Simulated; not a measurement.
# I4Bi4Mg, a composed functional: a self-consistent calculation at fixed positions

Program: an electronic-structure code (development build), plane waves with its own PAW datasets. The cell is a crystal's, with a point defect. It was generated, and needn't be a real material.

## Input

Lengths are in Å, energies in eV and positions fractional. Keys for the starting density, mixing and convergence are left out.

```yaml
crystal:
  lattice:
    - [-0.095876, 4.549937, 0.083476]
    - [7.157361, -2.430643, 0.034292]
    - [3.076888, -0.25787, -10.833556]
  atoms:
    - { symbol: I, position: [0.80157, 0.747088, 0.582595] }
    - { symbol: I, position: [0.198271, 0.298172, 0.375239] }
    - { symbol: Bi, position: [0.141223, 0.351194, 0.725374] }
    - { symbol: Bi, position: [0.798799, 0.614461, 0.301711] }
    - { symbol: Bi, position: [0.844313, 0.648779, 0.021011] }
    - { symbol: Bi, position: [0.219019, 0.344979, 0.013992] }
    - { symbol: I, position: [0.459112, 0.050091, 0.793505] }
    - { symbol: I, position: [0.450535, 0.889996, 0.22387] }
    - { symbol: Mg, position: [0.686001, 0.257473, 0.277848] }
kpoints:
  mp_grid: { grid: [4, 3, 2], shift: [0.5, 0.0, 0.5] }
magnetization:
  spin_polarized: false
scf:
  occupations: { method: gaussian, width: 0.2752 }
  lower_state_search: "off"
hamiltonian:
  pseudopotentials: { kind: paw }
  xc: { exchange: { slater: 0.7, rpbe: 0.3 }, correlation: pbesol }
basis:
  ecutwfc: 420
```

## Result

- Free energy: -79921.7752 eV per cell, -8880.1972 eV per atom (its zero depends on the PAW datasets)
- Energy extrapolated to zero smearing: -79921.6757 eV per cell
- Valence electrons: 138
- k-points at the start of the run: 12
- Spin: not polarised

Electrons near each atom are the smooth valence density's integral over a sphere (radii in Å: I 1.40, Bi 1.40, Mg 1.40). The spheres may overlap, only waves up to 11 Å⁻¹ are summed, and the values aren't ionic charges.

| Atom | Electrons |
|---|---|
| I 1 | 14.99 |
| I 2 | 15.21 |
| Bi 3 | 12.62 |
| Bi 4 | 12.89 |
| Bi 5 | 12.75 |
| Bi 6 | 12.76 |
| I 7 | 15.01 |
| I 8 | 15.10 |
| Mg 9 | 9.18 |

Long-wave Fourier components of the smooth valence density, as its integral over the cell times exp(-iG·r), in electrons:

| h k l | d, Å | Re | Im |
|---|---|---|---|
| 0 0 1 | 10.860 | 1.19 | -15.7 |
| 0 1 0 | 6.857 | -11.6 | -5.38 |
| 0 1 1 | 6.635 | 4.71 | 6.48 |
| 0 0 2 | 5.430 | -23.8 | 5.94 |
| 0 1 -1 | 5.215 | -6.23 | -10.9 |
| 0 1 2 | 4.932 | 5.76 | 11.6 |
| 1 -1 0 | 4.355 | 10.5 | -4.50 |
| 1 0 0 | 4.274 | -1.80 | 0.64 |
| 1 -1 -1 | 4.218 | -7.73 | -7.48 |
| 1 0 1 | 4.043 | 4.25 | -3.45 |
| 1 0 -1 | 3.914 | -14.5 | -12.7 |
| 1 -1 1 | 3.887 | -15.9 | 1.82 |
| 0 1 -2 | 3.800 | -41.2 | 12.1 |
| 0 0 3 | 3.620 | 27.5 | 3.27 |

This state isn't known to be the ground state.
